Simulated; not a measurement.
# CrBF3, ωPBEh: a self-consistent calculation at fixed positions

Program: an electronic-structure code (development build), plane waves with its own PAW datasets. The cell is a known structure type with other elements put in, at an estimated volume. It was generated, and needn't be a real material.

## Input

Lengths are in Å, energies in eV and positions fractional. Keys for the starting density, mixing and convergence are left out.

```yaml
crystal:
  lattice:
    - [3.368445, 0.0, 0.0]
    - [0.0, 3.368445, 0.0]
    - [0.0, 0.0, 3.368445]
  atoms:
    - { symbol: Cr, position: [0.5, 0.5, 0.5], spin: 3.0 }
    - { symbol: B, position: [0.0, 0.0, 0.0] }
    - { symbol: F, position: [0.5, 0.0, 0.0] }
    - { symbol: F, position: [0.0, 0.5, 0.0] }
    - { symbol: F, position: [0.0, 0.0, 0.5] }
kpoints:
  mp_grid: { grid: [3, 3, 3], shift: [0, 0, 0] }
magnetization:
  spin_polarized: true
scf:
  occupations: { method: fermi_dirac, width: 0.0526 }
hamiltonian:
  pseudopotentials: { kind: paw }
  xc: wpbeh
basis:
  ecutwfc: 420
```

## Result

The hybrid ran on the mesh above. Its free energy and density were then corrected to a 5×5×5 mesh, by adding the change that a PBE run showed between the two meshes.

- Free energy: -5952.4236 eV per cell, -1190.4847 eV per atom (its zero depends on the PAW datasets)
- Valence electrons: 38
- k-points at the start of the run: 4
- Spin: collinear
- Total spin moment of the cell: about 4.9 μB

Electrons near each atom are the smooth valence density's integral over a sphere (radii in Å: Cr 1.40, B 1.15, F 0.96). The spheres may overlap, only waves up to 11 Å⁻¹ are summed, and the values aren't ionic charges. The spin moments are the program's own, from other spheres that don't overlap.

| Atom | Electrons | Spin moment, μB |
|---|---|---|
| Cr 1 | 13.24 | 4.17 |
| B 2 | 3.51 | -0.45 |
| F 3 | 6.88 | 0.00 |
| F 4 | 6.88 | 0.00 |
| F 5 | 6.88 | 0.00 |

Long-wave Fourier components of the smooth valence density, as its integral over the cell times exp(-iG·r), in electrons:

| h k l | d, Å | Re | Im |
|---|---|---|---|
| 0 0 1 | 3.368 | -3.18 | 0.00 |
| 0 1 0 | 3.368 | -3.18 | 0.00 |
| 1 0 0 | 3.368 | -3.18 | 0.00 |
| 0 1 1 | 2.382 | 4.22 | 0.00 |
| 0 1 -1 | 2.382 | 4.22 | 0.00 |
| 1 0 1 | 2.382 | 4.22 | 0.00 |
| 1 0 -1 | 2.382 | 4.22 | 0.00 |
| 1 1 0 | 2.382 | 4.22 | 0.00 |
| 1 -1 0 | 2.382 | 4.22 | 0.00 |
| 1 1 1 | 1.945 | -18.0 | 0.00 |
| 1 1 -1 | 1.945 | -18.0 | 0.00 |
| 1 -1 1 | 1.945 | -18.0 | 0.00 |
| 1 -1 -1 | 1.945 | -18.0 | 0.00 |
| 0 0 2 | 1.684 | 15.5 | 0.00 |

This state isn't known to be the ground state. A hybrid can settle in a wrong state on a partly filled d or f shell, so these values are doubtful.
